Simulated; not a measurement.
# La2GeMgF6, a composed functional: a self-consistent calculation at fixed positions

Program: an electronic-structure code (development build), plane waves with its own PAW datasets. The cell is a known structure type with other elements put in, at an estimated volume. It was generated, and needn't be a real material.

## Input

Lengths are in Å, energies in eV and positions fractional. Keys for the starting density, mixing and convergence are left out.

```yaml
crystal:
  lattice:
    - [2.86184, 1.652283, 4.613385]
    - [-2.86184, 1.652283, 4.613385]
    - [0.0, -3.304565, 4.613385]
  atoms:
    - { symbol: La, position: [0.752, 0.752, 0.752] }
    - { symbol: Ge, position: [0.503, 0.503, 0.503] }
    - { symbol: Mg, position: [0.0, 0.0, 0.0] }
    - { symbol: F, position: [0.69, 0.255, 0.789] }
    - { symbol: F, position: [0.789, 0.69, 0.255] }
    - { symbol: F, position: [0.255, 0.789, 0.69] }
    - { symbol: F, position: [0.208, 0.324, 0.735] }
    - { symbol: F, position: [0.735, 0.208, 0.324] }
    - { symbol: F, position: [0.324, 0.735, 0.208] }
    - { symbol: La, position: [0.248, 0.248, 0.248] }
kpoints:
  mp_grid: { grid: [4, 4, 4], shift: [0.0, 0.0, 0.0] }
magnetization:
  spin_polarized: false
scf:
  occupations: { method: fermi_dirac }
  lower_state_search: "off"
hamiltonian:
  pseudopotentials: { kind: paw }
  xc:
    exchange: { pbe: { weight: 1.0, kappa: 1.253, mu: 0.1587 } }
    correlation: lyp
basis:
  ecutwfc: 420
```

## Result

- Free energy: -23384.6696 eV per cell, -2338.4670 eV per atom (its zero depends on the PAW datasets)
- Energy extrapolated to zero smearing: -23384.5169 eV per cell
- Valence electrons: 88
- k-points at the start of the run: 14
- Spin: not polarised

Electrons near each atom are the smooth valence density's integral over a sphere (radii in Å: La 1.40, Ge 1.40, Mg 1.40, F 0.96). The spheres may overlap, only waves up to 11 Å⁻¹ are summed, and the values aren't ionic charges.

| Atom | Electrons |
|---|---|
| La 1 | 8.36 |
| Ge 2 | 14.10 |
| Mg 3 | 9.33 |
| F 4 | 6.78 |
| F 5 | 6.78 |
| F 6 | 6.78 |
| F 7 | 6.77 |
| F 8 | 6.77 |
| F 9 | 6.77 |
| La 10 | 8.36 |

Long-wave Fourier components of the smooth valence density, as its integral over the cell times exp(-iG·r), in electrons:

| h k l | d, Å | Re | Im |
|---|---|---|---|
| 0 0 1 | 4.667 | -5.87 | 0.45 |
| 0 1 0 | 4.667 | -5.87 | 0.45 |
| 1 0 0 | 4.667 | -5.87 | 0.45 |
| 1 1 1 | 4.613 | -7.67 | 0.66 |
| 1 0 1 | 4.030 | 17.8 | 0.30 |
| 0 1 1 | 4.030 | 17.8 | 0.30 |
| 1 1 0 | 4.030 | 17.8 | 0.30 |
| 0 1 -1 | 2.862 | 12.4 | 0.92 |
| 1 0 -1 | 2.862 | 12.4 | -0.92 |
| 1 -1 0 | 2.862 | 12.4 | 0.92 |
| 1 1 2 | 2.837 | 14.5 | -0.06 |
| 2 1 1 | 2.837 | 14.5 | -0.06 |
| 1 2 1 | 2.837 | 14.5 | -0.06 |
| 1 1 -1 | 2.440 | -0.79 | -0.65 |

This state isn't known to be the ground state.
